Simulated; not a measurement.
# MnO3Ba, PBE0: a self-consistent calculation at fixed positions

Program: an electronic-structure code (development build), plane waves with its own PAW datasets. The cell is a known structure type with other elements put in, then strained and with its atoms displaced. It was generated, and needn't be a real material.

## Input

Lengths are in Å, energies in eV and positions fractional. Keys for the starting density, mixing and convergence are left out.

```yaml
crystal:
  lattice:
    - [4.030962, -0.00445, -0.03428]
    - [-0.00445, 4.021072, -0.024438]
    - [-0.03428, -0.024438, 4.063058]
  atoms:
    - { symbol: Mn, position: [0.515925, 0.465815, 0.520475], spin: 4.5 }
    - { symbol: O, position: [0.461543, 0.483937, 0.95634] }
    - { symbol: O, position: [0.975746, 0.440169, 0.507995] }
    - { symbol: O, position: [0.509893, 0.005074, 0.503761] }
    - { symbol: Ba, position: [0.95952, 0.988975, 0.956756] }
kpoints:
  mp_grid: { grid: [5, 5, 5], shift: [0, 0, 0] }
magnetization:
  spin_polarized: true
scf:
  occupations: { method: fermi_dirac }
hamiltonian:
  pseudopotentials: { kind: paw }
  xc: pbe0
basis:
  ecutwfc: 420
```

## Result

- Free energy: -11556.0391 eV per cell, -2311.2078 eV per atom (its zero depends on the PAW datasets)
- Energy extrapolated to zero smearing: -11556.0391 eV per cell
- Valence electrons: 43
- k-points at the start of the run: 63
- Spin: collinear
- Total spin moment of the cell: about 3.0 μB

Electrons near each atom are the smooth valence density's integral over a sphere (radii in Å: Mn 1.40, O 0.95, Ba 1.40). The spheres may overlap, only waves up to 11 Å⁻¹ are summed, and the values aren't ionic charges. The spin moments are the program's own, from other spheres that don't overlap.

| Atom | Electrons | Spin moment, μB |
|---|---|---|
| Mn 1 | 15.22 | 2.64 |
| O 2 | 5.70 | -0.03 |
| O 3 | 5.69 | -0.04 |
| O 4 | 5.70 | -0.04 |
| Ba 5 | 7.43 | 0.01 |

Long-wave Fourier components of the smooth valence density, as its integral over the cell times exp(-iG·r), in electrons:

| h k l | d, Å | Re | Im |
|---|---|---|---|
| 0 0 1 | 4.062 | -11.9 | 4.79 |
| 1 0 0 | 4.030 | -11.6 | 2.41 |
| 0 1 0 | 4.021 | -10.9 | -4.75 |
| 1 0 -1 | 2.886 | 8.71 | -0.67 |
| 0 1 -1 | 2.875 | 7.64 | 5.39 |
| 1 -1 0 | 2.850 | 8.03 | -0.83 |
| 1 1 0 | 2.843 | 8.63 | 1.76 |
| 0 1 1 | 2.841 | 8.35 | 1.89 |
| 1 0 1 | 2.837 | 8.40 | -3.73 |
| 1 1 -1 | 2.352 | 4.02 | 0.01 |
| 1 -1 -1 | 2.337 | 4.39 | 0.30 |
| 1 -1 1 | 2.329 | 4.47 | 4.84 |
| 1 1 1 | 2.307 | 2.76 | 4.49 |
| 0 0 2 | 2.031 | 16.9 | -0.22 |

This state isn't known to be the ground state.
